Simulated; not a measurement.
# Tl2Al2F8, PBE: a self-consistent calculation at fixed positions

Program: an electronic-structure code (development build), plane waves with its own PAW datasets. The cell matches entry 1000410 of the Crystallography Open Database, at 1.034 times its volume per atom.

## Input

Lengths are in Å, energies in eV and positions fractional. Keys for the starting density, mixing and convergence are left out.

```yaml
crystal:
  lattice:
    - [-2.61891594, 2.56594357, 6.38750808]
    - [2.5397709, -2.56594357, 6.38750808]
    - [2.61891594, 2.56594357, -6.38750808]
  atoms:
    - { symbol: Tl, position: [0.5132, 0.75, 0.2632] }
    - { symbol: Tl, position: [0.4868, 0.25, 0.7368] }
    - { symbol: Al, position: [0.0, 0.0, 0.0] }
    - { symbol: Al, position: [0.0, 0.5, 0.5] }
    - { symbol: F, position: [0.2418, 0.2952, 0.498] }
    - { symbol: F, position: [0.2028, 0.2048, 0.4466] }
    - { symbol: F, position: [0.7582, 0.7048, 0.502] }
    - { symbol: F, position: [0.7972, 0.7952, 0.5534] }
    - { symbol: F, position: [0.0757, 0.1346, 0.9351] }
    - { symbol: F, position: [0.8005, 0.3654, 0.4411] }
    - { symbol: F, position: [0.9243, 0.8654, 0.0649] }
    - { symbol: F, position: [0.1995, 0.6346, 0.5589] }
kpoints:
  mp_grid: { grid: [4, 4, 5], shift: [0.0, 0.0, 0.5] }
magnetization:
  spin_polarized: true
scf:
  occupations: { method: fermi_dirac }
hamiltonian:
  pseudopotentials: { kind: paw }
  xc: pbe
basis:
  ecutwfc: 420
```

## Result

- Free energy: -29986.3892 eV per cell, -2498.8658 eV per atom (its zero depends on the PAW datasets)
- Energy extrapolated to zero smearing: -29986.3356 eV per cell
- Valence electrons: 88
- k-points at the start of the run: 42
- Spin: collinear
- Total spin moment of the cell: about 0.8 μB

Electrons near each atom are the smooth valence density's integral over a sphere (radii in Å: Tl 1.40, Al 1.40, F 0.96). The spheres may overlap, only waves up to 11 Å⁻¹ are summed, and the values aren't ionic charges. The spin moments are the program's own, from other spheres that don't overlap.

| Atom | Electrons | Spin moment, μB |
|---|---|---|
| Tl 1 | 17.24 | 0.01 |
| Tl 2 | 17.24 | 0.01 |
| Al 3 | 6.06 | 0.03 |
| Al 4 | 6.06 | 0.03 |
| F 5 | 12.71 | 0.00 |
| F 6 | 12.71 | 0.00 |
| F 7 | 12.71 | 0.00 |
| F 8 | 12.71 | 0.00 |
| F 9 | 6.74 | 0.03 |
| F 10 | 6.74 | 0.03 |
| F 11 | 6.74 | 0.03 |
| F 12 | 6.74 | 0.03 |

Long-wave Fourier components of the smooth valence density, as its integral over the cell times exp(-iG·r), in electrons:

| h k l | d, Å | Re | Im |
|---|---|---|---|
| 1 1 -1 | 6.388 | 46.6 | 0.00 |
| 0 1 -1 | 4.762 | 3.19 | 0.00 |
| 1 0 0 | 4.762 | 3.19 | 0.00 |
| 1 -1 0 | 3.638 | 22.9 | 0.00 |
| 0 0 1 | 3.638 | -22.9 | 0.00 |
| 1 2 -2 | 3.277 | -28.5 | 0.00 |
| 2 1 -1 | 3.277 | -28.5 | 0.00 |
| 2 2 -2 | 3.194 | 13.6 | 0.00 |
| 2 0 -1 | 3.167 | 30.3 | 0.00 |
| 1 1 -2 | 3.167 | -30.3 | 0.00 |
| 0 2 -1 | 3.155 | 11.5 | 0.00 |
| 1 1 0 | 3.155 | -11.5 | 0.00 |
| 1 -1 -1 | 2.579 | -9.49 | 0.00 |
| 1 -1 1 | 2.566 | 7.97 | 0.00 |

This state isn't known to be the ground state.
